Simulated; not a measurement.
# O6Ba2MoMn, PBE +U: a self-consistent calculation at fixed positions

Program: an electronic-structure code (development build), plane waves with its own PAW datasets. The cell matches entry 7222334 of the Crystallography Open Database, at 0.975 times its volume per atom.

## Input

Lengths are in Å, energies in eV and positions fractional. Keys for the starting density, mixing and convergence are left out.

```yaml
crystal:
  lattice:
    - [0.0, 4.05667588, 4.05667588]
    - [4.05667588, 0.0, 4.05667588]
    - [4.05667588, 4.05667588, 0.0]
  atoms:
    - { symbol: O, position: [0.736, 0.264, 0.264] }
    - { symbol: O, position: [0.264, 0.736, 0.264] }
    - { symbol: O, position: [0.264, 0.736, 0.736] }
    - { symbol: O, position: [0.736, 0.264, 0.736] }
    - { symbol: O, position: [0.264, 0.264, 0.736] }
    - { symbol: O, position: [0.736, 0.736, 0.264] }
    - { symbol: Ba, position: [0.25, 0.25, 0.25] }
    - { symbol: Ba, position: [0.75, 0.75, 0.75] }
    - { symbol: Mo, position: [0.5, 0.5, 0.5], spin: 2.0 }
    - { symbol: Mn, position: [0.0, 0.0, 0.0], spin: -4.5 }
kpoints:
  mp_grid: { grid: [4, 4, 4], shift: [0.0, 0.0, 0.0] }
magnetization:
  spin_polarized: true
scf:
  occupations: { method: cold, width: 0.2953 }
  lower_state_search: "off"
hamiltonian:
  pseudopotentials: { kind: paw }
  xc: pbe
  hubbard:
    projectors: all-electron-ortho-atomic
    sites: [{ species: Mo, l: d, u_eff: 1.3 }]
basis:
  ecutwfc: 420
```

## Result

- Free energy: -24165.6017 eV per cell, -2416.5602 eV per atom (its zero depends on the PAW datasets)
- Energy extrapolated to zero smearing: -24165.6085 eV per cell
- Valence electrons: 85
- k-points at the start of the run: 8
- Spin: collinear
- Total spin moment of the cell: about -4.7 μB

Electrons near each atom are the smooth valence density's integral over a sphere (radii in Å: O 0.95, Ba 1.40, Mo 1.40, Mn 1.40). The spheres may overlap, only waves up to 11 Å⁻¹ are summed, and the values aren't ionic charges. The spin moments are the program's own, from other spheres that don't overlap.

| Atom | Electrons | Spin moment, μB |
|---|---|---|
| O 1 | 5.73 | -0.04 |
| O 2 | 5.73 | -0.04 |
| O 3 | 5.73 | -0.04 |
| O 4 | 5.73 | -0.04 |
| O 5 | 5.73 | -0.04 |
| O 6 | 5.73 | -0.04 |
| Ba 7 | 7.41 | 0.00 |
| Ba 8 | 7.41 | 0.00 |
| Mo 9 | 13.86 | -0.02 |
| Mn 10 | 14.31 | -3.89 |

Eigenvalues of the Hubbard occupation matrices (spin up; spin down):

- Mo 9 4d: 0.40 0.40 0.41 0.41 0.41; 0.41 0.41 0.41 0.43 0.43

Long-wave Fourier components of the smooth valence density, as its integral over the cell times exp(-iG·r), in electrons:

| h k l | d, Å | Re | Im |
|---|---|---|---|
| 0 0 1 | 4.684 | -0.75 | 0.00 |
| 0 1 0 | 4.684 | -0.75 | 0.00 |
| 1 0 0 | 4.684 | -0.75 | 0.00 |
| 1 1 1 | 4.684 | -0.75 | 0.00 |
| 0 1 1 | 4.057 | 21.4 | 0.00 |
| 1 0 1 | 4.057 | 21.4 | 0.00 |
| 1 1 0 | 4.057 | 21.4 | 0.00 |
| 0 1 -1 | 2.869 | 15.0 | 0.00 |
| 1 0 -1 | 2.869 | 15.0 | 0.00 |
| 1 1 2 | 2.869 | 15.0 | 0.00 |
| 1 2 1 | 2.869 | 15.0 | 0.00 |
| 1 -1 0 | 2.869 | 15.0 | 0.00 |
| 2 1 1 | 2.869 | 15.0 | 0.00 |
| 0 1 2 | 2.446 | 3.79 | 0.00 |

This state isn't known to be the ground state.
